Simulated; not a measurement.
# Y2Zn4Cl, PBE: a self-consistent calculation at fixed positions

Program: an electronic-structure code (development build), plane waves with its own PAW datasets. The cell is a crystal's, with a point defect. It was generated, and needn't be a real material.

## Input

Lengths are in Å, energies in eV and positions fractional. Keys for the starting density, mixing and convergence are left out.

```yaml
crystal:
  lattice:
    - [-0.012244, 4.15936, 4.040152]
    - [4.225707, -0.084535, 4.112442]
    - [4.118291, 4.124235, 0.022882]
  atoms:
    - { symbol: "Y", position: [0.024628, 0.01266, 0.966683] }
    - { symbol: "Y", position: [0.236129, 0.263359, 0.210854] }
    - { symbol: Zn, position: [0.640181, 0.630587, 0.606391] }
    - { symbol: Zn, position: [0.12005, 0.631084, 0.64387] }
    - { symbol: Zn, position: [0.60726, 0.604047, 0.146113] }
    - { symbol: Zn, position: [0.611953, 0.110634, 0.634912] }
    - { symbol: Cl, position: [0.972642, 0.431016, 0.64581] }
kpoints:
  mp_grid: { grid: [4, 4, 4], shift: [0.5, 0.0, 0.0] }
magnetization:
  spin_polarized: false
scf:
  occupations: { method: fermi_dirac }
  lower_state_search: "off"
hamiltonian:
  pseudopotentials: { kind: paw }
  xc: pbe
basis:
  ecutwfc: 420
```

## Result

- Free energy: -22047.8560 eV per cell, -3149.6937 eV per atom (its zero depends on the PAW datasets)
- Energy extrapolated to zero smearing: -22047.7861 eV per cell
- Valence electrons: 77
- k-points at the start of the run: 32
- Spin: not polarised

Electrons near each atom are the smooth valence density's integral over a sphere (radii in Å: Y 1.40, Zn 1.40, Cl 1.28). The spheres may overlap, only waves up to 11 Å⁻¹ are summed, and the values aren't ionic charges.

| Atom | Electrons |
|---|---|
| Y 1 | 9.09 |
| Y 2 | 8.84 |
| Zn 3 | 12.07 |
| Zn 4 | 12.21 |
| Zn 5 | 11.07 |
| Zn 6 | 11.09 |
| Cl 7 | 7.57 |

Long-wave Fourier components of the smooth valence density, as its integral over the cell times exp(-iG·r), in electrons:

| h k l | d, Å | Re | Im |
|---|---|---|---|
| 0 1 0 | 4.883 | -11.7 | 4.02 |
| 1 0 0 | 4.769 | -1.37 | 5.78 |
| 1 1 1 | 4.754 | -2.79 | -9.36 |
| 0 0 1 | 4.719 | -8.45 | 12.1 |
| 1 0 1 | 4.183 | -1.56 | 1.25 |
| 0 1 1 | 4.176 | 3.24 | -2.19 |
| 1 1 0 | 4.064 | -4.50 | -4.13 |
| 1 -1 0 | 2.998 | 6.96 | 0.29 |
| 1 2 1 | 2.946 | 6.52 | -0.84 |
| 0 1 -1 | 2.932 | 10.5 | -3.89 |
| 1 1 2 | 2.914 | 7.97 | 4.19 |
| 2 1 1 | 2.898 | 12.6 | 5.40 |
| 1 0 -1 | 2.880 | 8.00 | -9.31 |
| 0 2 1 | 2.551 | 12.8 | 14.3 |

This state isn't known to be the ground state.
